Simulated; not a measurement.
# Sn7Ce3Ni2, r2SCAN: a self-consistent calculation at fixed positions

Program: an electronic-structure code (development build), plane waves with its own PAW datasets. The cell is a slab in vacuum. It was generated, and needn't be a real material.

## Input

Lengths are in Å, energies in eV and positions fractional. Keys for the starting density, mixing and convergence are left out.

```yaml
crystal:
  lattice:
    - [14.004486, 0.0, 0.0]
    - [0.069941, -4.668951, 0.0]
    - [0.0, 0.0, 14.94647]
  atoms:
    - { symbol: Sn, position: [0.206137, 0.545849, 0.095159] }
    - { symbol: Sn, position: [0.844939, 0.545584, 0.167837] }
    - { symbol: Sn, position: [0.022019, 0.036088, 0.151579] }
    - { symbol: Ce, position: [0.042664, 0.516322, 0.309581] }
    - { symbol: Ce, position: [0.394976, 0.001954, 0.067776] }
    - { symbol: Ce, position: [0.656562, 0.992371, 0.201883] }
    - { symbol: Ni, position: [0.760807, 0.510747, 0.008029] }
    - { symbol: Ni, position: [0.293922, 0.470526, 0.270601] }
    - { symbol: Sn, position: [0.825965, 0.955828, 0.008682] }
    - { symbol: Sn, position: [0.22991, 0.987995, 0.268729] }
    - { symbol: Sn, position: [0.568831, 0.474681, 0.06331] }
    - { symbol: Sn, position: [0.46843, 0.518028, 0.214158] }
kpoints:
  mp_grid: { grid: [2, 4, 1], shift: [0.0, 0.0, 0.0] }
magnetization:
  spin_polarized: false
scf:
  occupations: { method: gaussian, width: 0.241 }
  lower_state_search: standard
hamiltonian:
  pseudopotentials: { kind: paw }
  xc: r2scan
basis:
  ecutwfc: 500
```

## Result

- Free energy: -73724.9031 eV per cell, -6143.7419 eV per atom (its zero depends on the PAW datasets)
- Energy extrapolated to zero smearing: -73724.4631 eV per cell
- Valence electrons: 170
- k-points at the start of the run: 6
- Spin: not polarised

Electrons near each atom are the smooth valence density's integral over a sphere (radii in Å: Sn 1.40, Ce 1.40, Ni 1.38). The spheres may overlap, only waves up to 11 Å⁻¹ are summed, and the values aren't ionic charges.

| Atom | Electrons |
|---|---|
| Sn 1 | 12.05 |
| Sn 2 | 12.16 |
| Sn 3 | 12.09 |
| Ce 4 | 9.24 |
| Ce 5 | 9.22 |
| Ce 6 | 9.20 |
| Ni 7 | 17.50 |
| Ni 8 | 17.48 |
| Sn 9 | 12.22 |
| Sn 10 | 12.24 |
| Sn 11 | 12.32 |
| Sn 12 | 12.33 |

Long-wave Fourier components of the smooth valence density, as the integral over the cell of the density times exp(-iG·r), in electrons:

| h k l | d, Å | Re | Im |
|---|---|---|---|
| 0 0 1 | 14.947 | 78.9 | -108 |
| 1 0 0 | 14.003 | -0.97 | -2.01 |
| 1 0 1 | 10.219 | -30.0 | 29.6 |
| 1 0 -1 | 10.219 | 19.6 | 28.7 |
| 0 0 2 | 7.473 | -17.0 | -51.5 |
| 2 0 0 | 7.002 | -27.2 | 10.7 |
| 1 0 2 | 6.593 | 9.46 | 49.6 |
| 1 0 -2 | 6.593 | -11.6 | 37.6 |
| 2 0 1 | 6.340 | -14.0 | 17.7 |
| 2 0 -1 | 6.340 | -18.4 | 1.10 |
| 2 0 2 | 5.109 | -8.42 | -2.70 |
| 2 0 -2 | 5.109 | -9.69 | 9.99 |
| 0 0 3 | 4.982 | 12.8 | 6.64 |
| 1 0 3 | 4.694 | 15.0 | 3.40 |

This state isn't known to be the ground state. Spin polarisation was switched off, and a magnetic state may lie much lower.
